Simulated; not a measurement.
# RuBr, PBEsol with spin-orbit coupling: a self-consistent calculation at fixed positions

Program: an electronic-structure code (development build), plane waves with its own PAW datasets. The cell is a known structure type with other elements put in, at an estimated volume. It was generated, and needn't be a real material.

## Input

Lengths are in Å, energies in eV and positions fractional. Keys for the starting density, mixing and convergence are left out.

```yaml
crystal:
  lattice:
    - [0.0, 2.728686, 2.728686]
    - [2.728686, 0.0, 2.728686]
    - [2.728686, 2.728686, 0.0]
  atoms:
    - { symbol: Ru, position: [0.0, 0.0, 0.0] }
    - { symbol: Br, position: [0.5, 0.5, 0.5] }
kpoints:
  mp_grid: { grid: [6, 6, 6], shift: [0.0, 0.0, 0.0] }
magnetization:
  noncollinear: true
  spin_orbit: true
scf:
  occupations: { method: fermi_dirac, width: 0.0213 }
hamiltonian:
  pseudopotentials: { kind: paw_fr }
  xc: pbesol
basis:
  ecutwfc: 420
```

## Result

- Free energy: -8552.2713 eV per cell, -4276.1356 eV per atom (its zero depends on the PAW datasets)
- Energy extrapolated to zero smearing: -8552.2657 eV per cell
- Valence electrons: 23
- k-points at the start of the run: 16
- Spin: spinor wavefunctions, with every site's spin moment under 0.01 μB

Electrons near each atom are the smooth valence density's integral over a sphere (radii in Å: Ru 1.40, Br 1.40). The spheres may overlap, only waves up to 11 Å⁻¹ are summed, and the values aren't ionic charges.

| Atom | Electrons |
|---|---|
| Ru 1 | 14.82 |
| Br 2 | 6.14 |

Long-wave Fourier components of the smooth valence density, as its integral over the cell times exp(-iG·r), in electrons:

| h k l | d, Å | Re | Im |
|---|---|---|---|
| 0 0 1 | 3.151 | 7.09 | 0.00 |
| 0 1 0 | 3.151 | 7.09 | 0.00 |
| 1 0 0 | 3.151 | 7.09 | 0.00 |
| 1 1 1 | 3.151 | 7.09 | 0.00 |
| 0 1 1 | 2.729 | 11.1 | 0.00 |
| 1 0 1 | 2.729 | 11.1 | 0.00 |
| 1 1 0 | 2.729 | 11.1 | 0.00 |
| 0 1 -1 | 1.929 | 6.13 | 0.00 |
| 1 0 -1 | 1.929 | 6.13 | 0.00 |
| 1 1 2 | 1.929 | 6.13 | 0.00 |
| 1 2 1 | 1.929 | 6.13 | 0.00 |
| 1 -1 0 | 1.929 | 6.13 | 0.00 |
| 2 1 1 | 1.929 | 6.13 | 0.00 |
| 0 1 2 | 1.645 | 3.88 | 0.00 |

A later search on this cell and these settings reached a state 27 meV per atom lower, so the state above isn't the ground state.
